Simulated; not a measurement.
# SrHfB3, a composed functional: a self-consistent calculation at fixed positions

Program: an electronic-structure code (development build), plane waves with its own PAW datasets. The cell is a known structure type with other elements put in, at an estimated volume. It was generated, and needn't be a real material.

## Input

Lengths are in Å, energies in eV and positions fractional. Keys for the starting density, mixing and convergence are left out.

```yaml
crystal:
  lattice:
    - [4.000037, 0.0, 0.0]
    - [0.0, 4.000037, 0.0]
    - [0.0, 0.0, 4.000037]
  atoms:
    - { symbol: Sr, position: [0.0, 0.0, 0.0] }
    - { symbol: Hf, position: [0.5, 0.5, 0.5] }
    - { symbol: B, position: [0.5, 0.5, 0.0] }
    - { symbol: B, position: [0.0, 0.5, 0.5] }
    - { symbol: B, position: [0.5, 0.0, 0.5] }
kpoints:
  mp_grid: { grid: [5, 5, 5], shift: [0.0, 0.0, 0.0] }
magnetization:
  spin_polarized: false
scf:
  occupations: { method: fermi_dirac, width: 0.0123 }
  lower_state_search: "off"
hamiltonian:
  pseudopotentials: { kind: paw }
  xc: { exchange: r2scan, correlation: pbesol }
basis:
  ecutwfc: 500
```

## Result

- Free energy: -19771.1191 eV per cell, -3954.2238 eV per atom (its zero depends on the PAW datasets)
- Energy extrapolated to zero smearing: -19771.1184 eV per cell
- Valence electrons: 45
- k-points at the start of the run: 10
- Spin: not polarised

Electrons near each atom are the smooth valence density's integral over a sphere (radii in Å: Sr 1.40, Hf 1.40, B 1.15). The spheres may overlap, only waves up to 11 Å⁻¹ are summed, and the values aren't ionic charges.

| Atom | Electrons |
|---|---|
| Sr 1 | 8.28 |
| Hf 2 | 25.77 |
| B 3 | 3.04 |
| B 4 | 3.04 |
| B 5 | 3.04 |

Long-wave Fourier components of the smooth valence density, as its integral over the cell times exp(-iG·r), in electrons:

| h k l | d, Å | Re | Im |
|---|---|---|---|
| 0 0 1 | 4.000 | -16.3 | 0.00 |
| 0 1 0 | 4.000 | -16.3 | 0.00 |
| 1 0 0 | 4.000 | -16.3 | 0.00 |
| 0 1 1 | 2.829 | 20.0 | 0.00 |
| 0 1 -1 | 2.829 | 20.0 | 0.00 |
| 1 0 1 | 2.829 | 20.0 | 0.00 |
| 1 0 -1 | 2.829 | 20.0 | 0.00 |
| 1 1 0 | 2.829 | 20.0 | 0.00 |
| 1 -1 0 | 2.829 | 20.0 | 0.00 |
| 1 1 1 | 2.309 | -8.70 | 0.00 |
| 1 1 -1 | 2.309 | -8.70 | 0.00 |
| 1 -1 1 | 2.309 | -8.70 | 0.00 |
| 1 -1 -1 | 2.309 | -8.70 | 0.00 |
| 0 0 2 | 2.000 | 15.9 | 0.00 |

This state isn't known to be the ground state.
